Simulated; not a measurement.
# Bi2As2O8, a composed functional: a self-consistent calculation at fixed positions

Program: an electronic-structure code (development build), plane waves with its own PAW datasets. The cell matches entry 9007425 of the Crystallography Open Database, at 1.014 times its volume per atom.

## Input

Lengths are in Å, energies in eV and positions fractional. Keys for the starting density, mixing and convergence are left out.

```yaml
crystal:
  lattice:
    - [0.0, 5.103571, 0.0]
    - [5.103571, 0.0, 0.0]
    - [2.551785, 2.551785, -5.877143]
  atoms:
    - { symbol: Bi, position: [0.5, 0.5, 0.0] }
    - { symbol: Bi, position: [0.25, 0.75, 0.5] }
    - { symbol: As, position: [0.0, 0.0, 0.0] }
    - { symbol: As, position: [0.75, 0.25, 0.5] }
    - { symbol: O, position: [0.229, 0.293, 0.84] }
    - { symbol: O, position: [0.043, 0.181, 0.34] }
    - { symbol: O, position: [0.931, 0.867, 0.84] }
    - { symbol: O, position: [0.617, 0.479, 0.34] }
    - { symbol: O, position: [0.521, 0.957, 0.66] }
    - { symbol: O, position: [0.707, 0.069, 0.16] }
    - { symbol: O, position: [0.819, 0.383, 0.66] }
    - { symbol: O, position: [0.133, 0.771, 0.16] }
kpoints:
  mp_grid: { grid: [4, 4, 3], shift: [0.5, 0.5, 0.5] }
magnetization:
  spin_polarized: false
scf:
  occupations: { method: fermi_dirac, width: 0.0126 }
  lower_state_search: "off"
hamiltonian:
  pseudopotentials: { kind: paw }
  xc: { exchange: r2scan, correlation: pbe }
basis:
  ecutwfc: 500
```

## Result

- Free energy: -39090.8610 eV per cell, -3257.5717 eV per atom (its zero depends on the PAW datasets)
- Energy extrapolated to zero smearing: -39090.8610 eV per cell
- Valence electrons: 108
- k-points at the start of the run: 24
- Spin: not polarised

Electrons near each atom are the smooth valence density's integral over a sphere (radii in Å: Bi 1.40, As 1.40, O 0.95). The spheres may overlap, only waves up to 11 Å⁻¹ are summed, and the values aren't ionic charges.

| Atom | Electrons |
|---|---|
| Bi 1 | 12.33 |
| Bi 2 | 12.33 |
| As 3 | 17.78 |
| As 4 | 17.78 |
| O 5 | 5.90 |
| O 6 | 5.90 |
| O 7 | 5.90 |
| O 8 | 5.90 |
| O 9 | 5.90 |
| O 10 | 5.90 |
| O 11 | 5.90 |
| O 12 | 5.90 |

Long-wave Fourier components of the smooth valence density, as its integral over the cell times exp(-iG·r), in electrons:

| h k l | d, Å | Re | Im |
|---|---|---|---|
| 0 1 0 | 4.681 | 7.19 | -7.19 |
| 0 1 1 | 4.681 | 7.19 | 7.19 |
| 1 0 0 | 4.681 | 7.19 | 7.19 |
| 1 0 1 | 4.681 | 7.19 | -7.19 |
| 0 1 2 | 3.108 | 5.69 | -5.69 |
| 0 1 -1 | 3.108 | 5.69 | 5.69 |
| 1 0 2 | 3.108 | 5.69 | 5.69 |
| 1 0 -1 | 3.108 | 5.69 | -5.69 |
| 1 1 0 | 3.075 | 38.4 | 0.00 |
| 1 -1 1 | 3.075 | 38.4 | 0.00 |
| 1 -1 -1 | 3.075 | 38.4 | 0.00 |
| 1 1 2 | 3.075 | 38.4 | 0.00 |
| 0 0 2 | 2.939 | 19.4 | 0.00 |
| 0 2 1 | 2.552 | 11.4 | 0.00 |

This state isn't known to be the ground state.
